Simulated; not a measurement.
# K2NaAlI6, a composed functional: a self-consistent calculation at fixed positions

Program: an electronic-structure code (development build), plane waves with its own PAW datasets. The cell is a slab in vacuum. It was generated, and needn't be a real material.

## Input

Lengths are in Å, energies in eV and positions fractional. Keys for the starting density, mixing and convergence are left out.

```yaml
crystal:
  lattice:
    - [7.567172, 0.0, 0.0]
    - [3.724586, -6.378469, 0.0]
    - [0.0, 0.0, 15.967934]
  atoms:
    - { symbol: K, position: [0.539703, 0.530047, 0.336356] }
    - { symbol: K, position: [0.873872, 0.85495, 0.14554] }
    - { symbol: Na, position: [0.547624, 0.53059, 0.04439] }
    - { symbol: Al, position: [0.19172, 0.208517, 0.237417] }
    - { symbol: I, position: [0.505482, 0.052605, 0.327546] }
    - { symbol: I, position: [0.050356, 0.491134, 0.323099] }
    - { symbol: I, position: [0.906223, 0.352445, 0.15289] }
    - { symbol: I, position: [0.362838, 0.904012, 0.154965] }
    - { symbol: I, position: [0.345216, 0.358615, 0.152294] }
    - { symbol: I, position: [0.060136, 0.045009, 0.325269] }
kpoints:
  mp_grid: { grid: [3, 3, 1], shift: [0.0, 0.5, 0.0] }
magnetization:
  spin_polarized: false
scf:
  occupations: { method: fermi_dirac }
  lower_state_search: "off"
hamiltonian:
  pseudopotentials: { kind: paw }
  xc:
    exchange: { pbe: { weight: 1.0, kappa: 0.729, mu: 0.2671 } }
    correlation: pbesol
basis:
  ecutwfc: 420
```

## Result

- Free energy: -50523.6503 eV per cell, -5052.3650 eV per atom (its zero depends on the PAW datasets)
- Energy extrapolated to zero smearing: -50523.6497 eV per cell
- Valence electrons: 132
- k-points at the start of the run: 5
- Spin: not polarised

Electrons near each atom are the smooth valence density's integral over a sphere (radii in Å: K 1.40, Na 1.40, Al 1.40, I 1.40). The spheres may overlap, only waves up to 11 Å⁻¹ are summed, and the values aren't ionic charges.

| Atom | Electrons |
|---|---|
| K 1 | 7.79 |
| K 2 | 7.80 |
| Na 3 | 8.23 |
| Al 4 | 3.59 |
| I 5 | 15.27 |
| I 6 | 15.37 |
| I 7 | 15.36 |
| I 8 | 15.34 |
| I 9 | 15.32 |
| I 10 | 15.31 |

Long-wave Fourier components of the smooth valence density, as its integral over the cell times exp(-iG·r), in electrons:

| h k l | d, Å | Re | Im |
|---|---|---|---|
| 0 0 1 | 15.968 | 15.0 | -105 |
| 0 0 2 | 7.984 | -45.0 | -11.5 |
| 1 0 0 | 6.535 | -1.44 | -17.6 |
| 1 1 0 | 6.482 | -12.2 | -16.2 |
| 0 1 0 | 6.378 | -2.52 | -18.1 |
| 1 0 1 | 6.048 | -25.5 | -3.62 |
| 1 0 -1 | 6.048 | 7.20 | 3.53 |
| 1 1 1 | 6.006 | -5.34 | 8.29 |
| 1 1 -1 | 6.006 | 17.9 | -20.8 |
| 0 1 1 | 5.923 | -27.3 | -2.64 |
| 0 1 -1 | 5.923 | 5.09 | 2.54 |
| 0 0 3 | 5.323 | 6.21 | -11.7 |
| 1 0 2 | 5.057 | -12.6 | 19.3 |
| 1 0 -2 | 5.057 | -8.72 | 3.85 |

This state isn't known to be the ground state.
